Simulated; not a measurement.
# Se6Sc4, r2SCAN with spin-orbit coupling: a self-consistent calculation at fixed positions

Program: an electronic-structure code (development build), plane waves with its own PAW datasets. The cell is a known structure type with other elements put in, at an estimated volume. It was generated, and needn't be a real material.

## Input

Lengths are in Å, energies in eV and positions fractional. Keys for the starting density, mixing and convergence are left out.

```yaml
crystal:
  lattice:
    - [0.0, 6.949409, 0.0]
    - [6.030393, -3.474704, 0.0]
    - [3.904287, 0.0, -6.472223]
  atoms:
    - { symbol: Se, position: [0.75, 0.3334, 0.0] }
    - { symbol: Se, position: [0.5834, 0.3334, 0.5] }
    - { symbol: Se, position: [0.0833, 0.0, 0.0] }
    - { symbol: Se, position: [0.9167, 0.0, 0.5] }
    - { symbol: Se, position: [0.4166, 0.6666, 0.0] }
    - { symbol: Se, position: [0.25, 0.6666, 0.5] }
    - { symbol: Sc, position: [0.4583, 0.0832, 0.875] }
    - { symbol: Sc, position: [0.6249, 0.0832, 0.375] }
    - { symbol: Sc, position: [0.125, 0.4166, 0.875] }
    - { symbol: Sc, position: [0.2916, 0.4166, 0.375] }
kpoints:
  mp_grid: { grid: [3, 4, 3], shift: [0.0, 0.5, 0.0] }
magnetization:
  noncollinear: true
  spin_orbit: true
scf:
  occupations: { method: fermi_dirac }
hamiltonian:
  pseudopotentials: { kind: paw_fr }
  xc: r2scan
basis:
  ecutwfc: 500
```

## Result

- Free energy: -41423.8776 eV per cell, -4142.3878 eV per atom (its zero depends on the PAW datasets)
- Energy extrapolated to zero smearing: -41423.8775 eV per cell
- Valence electrons: 140
- k-points at the start of the run: 18
- Spin: spinor wavefunctions, with every site's spin moment under 0.01 μB

Electrons near each atom are the smooth valence density's integral over a sphere (radii in Å: Se 1.40, Sc 1.40). The spheres may overlap, only waves up to 11 Å⁻¹ are summed, and the values aren't ionic charges.

| Atom | Electrons |
|---|---|
| Se 1 | 15.32 |
| Se 2 | 15.32 |
| Se 3 | 15.11 |
| Se 4 | 15.11 |
| Se 5 | 15.31 |
| Se 6 | 15.31 |
| Sc 7 | 9.80 |
| Sc 8 | 9.80 |
| Sc 9 | 9.79 |
| Sc 10 | 9.79 |

Long-wave Fourier components of the smooth valence density, as the integral over the cell of the density times exp(-iG·r), in electrons:

| h k l | d, Å | Re | Im |
|---|---|---|---|
| 1 -1 0 | 5.766 | -10.8 | 11.1 |
| 1 0 0 | 5.766 | -10.8 | -11.1 |
| 0 1 0 | 5.164 | 0.18 | -17.4 |
| 1 0 1 | 5.096 | 8.62 | -0.14 |
| 1 -1 -1 | 5.096 | -8.62 | -0.14 |
| 1 0 -1 | 3.796 | -0.05 | -7.41 |
| 1 -1 1 | 3.796 | 0.05 | -7.41 |
| 0 1 2 | 3.748 | 14.7 | 0.02 |
| 1 -2 -1 | 3.479 | 0.01 | -50.0 |
| 1 1 1 | 3.479 | -0.01 | -50.0 |
| 2 -1 0 | 3.475 | 50.0 | 0.00 |
| 1 -1 -2 | 3.250 | 8.07 | 8.15 |
| 1 0 2 | 3.250 | 8.07 | -8.15 |
| 0 0 2 | 3.236 | 69.2 | 26.7 |

This state isn't known to be the ground state.
